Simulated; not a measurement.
# Ba4Si4N8, r2SCAN: a self-consistent calculation at fixed positions

Program: an electronic-structure code (development build), plane waves with its own PAW datasets. The cell is a slab in vacuum. It was generated, and needn't be a real material.

## Input

Lengths are in Å, energies in eV and positions fractional. Keys for the starting density, mixing and convergence are left out.

```yaml
crystal:
  lattice:
    - [5.845682, 0.0, 0.0]
    - [0.469617, 7.629157, 0.0]
    - [0.0, 0.0, 21.07383401]
  atoms:
    - { symbol: Ba, position: [0.742348, 0.016732, 0.59665621] }
    - { symbol: Ba, position: [0.256306, 0.552128, 0.41341165] }
    - { symbol: Ba, position: [0.772176, 0.932121, 0.40334379] }
    - { symbol: Ba, position: [0.266861, 0.416861, 0.59267548] }
    - { symbol: Si, position: [0.239216, 0.115715, 0.47119196] }
    - { symbol: Si, position: [0.757033, 0.616275, 0.53115056] }
    - { symbol: Si, position: [0.254344, 0.848483, 0.52370875] }
    - { symbol: Si, position: [0.765657, 0.358525, 0.47175165] }
    - { symbol: "N", position: [0.75455, 0.401819, 0.56763655] }
    - { symbol: "N", position: [0.230257, 0.888881, 0.44543402] }
    - { symbol: "N", position: [0.773647, 0.595838, 0.43606556] }
    - { symbol: "N", position: [0.248301, 0.063679, 0.55907372] }
    - { symbol: "N", position: [0.500228, 0.23311, 0.44922111] }
    - { symbol: "N", position: [0.510773, 0.694776, 0.55414765] }
    - { symbol: "N", position: [0.004074, 0.71834, 0.56079855] }
    - { symbol: "N", position: [0.038225, 0.225728, 0.45510887] }
kpoints:
  mp_grid: { grid: [3, 3, 1], shift: [0.5, 0.0, 0.0] }
magnetization:
  spin_polarized: false
scf:
  occupations: { method: fermi_dirac }
  lower_state_search: "off"
hamiltonian:
  pseudopotentials: { kind: paw }
  xc: r2scan
efield:
  axis: 3
  dipole_correction: true
basis:
  ecutwfc: 500
```

## Result

- Free energy: -29505.1428 eV per cell, -1844.0714 eV per atom (its zero depends on the PAW datasets)
- Energy extrapolated to zero smearing: -29505.1250 eV per cell
- Valence electrons: 96
- k-points at the start of the run: 5
- Spin: not polarised

Electrons near each atom are the smooth valence density's integral over a sphere (radii in Å: Ba 1.40, Si 1.40, N 1.02). The spheres may overlap, only waves up to 11 Å⁻¹ are summed, and the values aren't ionic charges.

| Atom | Electrons |
|---|---|
| Ba 1 | 7.33 |
| Ba 2 | 7.37 |
| Ba 3 | 7.35 |
| Ba 4 | 7.36 |
| Si 5 | 6.07 |
| Si 6 | 5.49 |
| Si 7 | 4.94 |
| Si 8 | 4.09 |
| N 9 | 4.86 |
| N 10 | 5.14 |
| N 11 | 4.81 |
| N 12 | 4.97 |
| N 13 | 4.88 |
| N 14 | 5.10 |
| N 15 | 4.93 |
| N 16 | 5.31 |

Long-wave Fourier components of the smooth valence density, as its integral over the cell times exp(-iG·r), in electrons:

| h k l | d, Å | Re | Im |
|---|---|---|---|
| 0 0 1 | 21.074 | -85.3 | 1.10 |
| 0 0 2 | 10.537 | 57.6 | -1.62 |
| 0 1 0 | 7.629 | -0.70 | 2.05 |
| 0 1 1 | 7.173 | 2.71 | -2.43 |
| 0 1 -1 | 7.173 | -1.02 | -0.91 |
| 0 0 3 | 7.025 | -23.3 | 1.16 |
| 0 1 2 | 6.179 | -2.94 | 2.06 |
| 0 1 -2 | 6.179 | 0.83 | -0.69 |
| 1 0 0 | 5.835 | 1.46 | -1.05 |
| 1 0 1 | 5.623 | -1.65 | 0.53 |
| 1 0 -1 | 5.623 | -1.08 | 2.57 |
| 0 0 4 | 5.269 | -6.59 | 0.11 |
| 0 1 3 | 5.168 | 0.18 | -1.20 |
| 0 1 -3 | 5.168 | 1.51 | 2.35 |

This state isn't known to be the ground state.
